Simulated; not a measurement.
# H2Mg2, r2SCAN: a self-consistent calculation at fixed positions

Program: an electronic-structure code (development build), plane waves with its own PAW datasets. The cell is a known structure type with other elements put in, at an estimated volume. It was generated, and needn't be a real material.

## Input

Lengths are in Å, energies in eV and positions fractional. Keys for the starting density, mixing and convergence are left out.

```yaml
crystal:
  lattice:
    - [4.167819, 0.0, 0.0]
    - [0.0, 5.040568, 0.0]
    - [0.025238, 0.0, 4.381482]
  atoms:
    - { symbol: H, position: [0.0, 0.182, 0.25] }
    - { symbol: H, position: [0.0, 0.818, 0.75] }
    - { symbol: Mg, position: [0.5, 0.68, 0.25] }
    - { symbol: Mg, position: [0.5, 0.32, 0.75] }
kpoints:
  mp_grid: { grid: [4, 4, 4], shift: [0.0, 0.5, 0.5] }
magnetization:
  spin_polarized: false
scf:
  occupations: { method: fermi_dirac }
  lower_state_search: "off"
hamiltonian:
  pseudopotentials: { kind: paw }
  xc: r2scan
basis:
  ecutwfc: 500
```

## Result

- Free energy: -3880.4206 eV per cell, -970.1052 eV per atom (its zero depends on the PAW datasets)
- Energy extrapolated to zero smearing: -3880.3890 eV per cell
- Valence electrons: 22
- k-points at the start of the run: 16
- Spin: not polarised

Electrons near each atom are the smooth valence density's integral over a sphere (radii in Å: H 0.66, Mg 1.40). The spheres may overlap, only waves up to 11 Å⁻¹ are summed, and the values aren't ionic charges.

| Atom | Electrons |
|---|---|
| H 1 | 0.50 |
| H 2 | 0.50 |
| Mg 3 | 8.61 |
| Mg 4 | 8.61 |

Long-wave Fourier components of the smooth valence density, as its integral over the cell times exp(-iG·r), in electrons:

| h k l | d, Å | Re | Im |
|---|---|---|---|
| 0 1 0 | 5.041 | -6.52 | 0.00 |
| 1 0 0 | 4.168 | -14.1 | 0.00 |
| 0 1 1 | 3.307 | 11.6 | 0.00 |
| 0 1 -1 | 3.307 | -11.6 | 0.00 |
| 1 1 0 | 3.212 | 6.97 | 0.00 |
| 1 -1 0 | 3.212 | 6.97 | 0.00 |
| 1 1 1 | 2.596 | -13.0 | 0.00 |
| 1 -1 1 | 2.596 | 13.0 | 0.00 |
| 1 1 -1 | 2.585 | 13.0 | 0.00 |
| 1 -1 -1 | 2.585 | -13.0 | 0.00 |
| 0 2 0 | 2.520 | -8.95 | 0.00 |
| 0 0 2 | 2.191 | -13.0 | 0.00 |
| 0 2 1 | 2.185 | -10.0 | 0.00 |
| 0 2 -1 | 2.185 | 10.0 | 0.00 |

This state isn't known to be the ground state.
